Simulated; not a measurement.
# Si2V6, a composed functional: a self-consistent calculation at fixed positions

Program: an electronic-structure code (development build), plane waves with its own PAW datasets. The cell matches entry 1011299 of the Crystallography Open Database, at 1.011 times its volume per atom.

## Input

Lengths are in Å, energies in eV and positions fractional. Keys for the starting density, mixing and convergence are left out.

```yaml
crystal:
  lattice:
    - [4.72891305, 0.0, 0.0]
    - [0.0, 4.72891305, 0.0]
    - [0.0, 0.0, 4.72891305]
  atoms:
    - { symbol: Si, position: [0.0, 0.0, 0.0] }
    - { symbol: Si, position: [0.5, 0.5, 0.5] }
    - { symbol: V, position: [0.25, 0.0, 0.5] }
    - { symbol: V, position: [0.5, 0.75, 0.0] }
    - { symbol: V, position: [0.75, 0.0, 0.5] }
    - { symbol: V, position: [0.5, 0.25, 0.0] }
    - { symbol: V, position: [0.0, 0.5, 0.75] }
    - { symbol: V, position: [0.0, 0.5, 0.25] }
kpoints:
  mp_grid: { grid: [4, 4, 4], shift: [0.5, 0.5, 0.5] }
magnetization:
  spin_polarized: false
scf:
  occupations: { method: fermi_dirac }
  lower_state_search: "off"
hamiltonian:
  pseudopotentials: { kind: paw }
  xc: { exchange: r2scan, correlation: pbe }
basis:
  ecutwfc: 500
```

## Result

- Free energy: -18782.6555 eV per cell, -2347.8319 eV per atom (its zero depends on the PAW datasets)
- Energy extrapolated to zero smearing: -18782.4846 eV per cell
- Valence electrons: 86
- k-points at the start of the run: 4
- Spin: not polarised

Electrons near each atom are the smooth valence density's integral over a sphere (radii in Å: Si 1.40, V 1.40). The spheres may overlap, only waves up to 11 Å⁻¹ are summed, and the values aren't ionic charges.

| Atom | Electrons |
|---|---|
| Si 1 | 3.79 |
| Si 2 | 3.79 |
| V 3 | 12.53 |
| V 4 | 12.53 |
| V 5 | 12.53 |
| V 6 | 12.53 |
| V 7 | 12.53 |
| V 8 | 12.53 |

Long-wave Fourier components of the smooth valence density, as its integral over the cell times exp(-iG·r), in electrons:

| h k l | d, Å | Re | Im |
|---|---|---|---|
| 0 1 1 | 3.344 | -15.2 | 0.00 |
| 0 1 -1 | 3.344 | -15.2 | 0.00 |
| 1 0 1 | 3.344 | -15.2 | 0.00 |
| 1 0 -1 | 3.344 | -15.2 | 0.00 |
| 1 1 0 | 3.344 | -15.2 | 0.00 |
| 1 -1 0 | 3.344 | -15.2 | 0.00 |
| 0 0 2 | 2.365 | 14.4 | 0.00 |
| 0 2 0 | 2.365 | 14.4 | 0.00 |
| 2 0 0 | 2.365 | 14.4 | 0.00 |
| 0 1 2 | 2.115 | 24.0 | 0.00 |
| 0 1 -2 | 2.115 | 24.0 | 0.00 |
| 0 2 1 | 2.115 | -24.0 | 0.00 |
| 0 2 -1 | 2.115 | -24.0 | 0.00 |
| 1 0 2 | 2.115 | -24.0 | 0.00 |

This state isn't known to be the ground state.
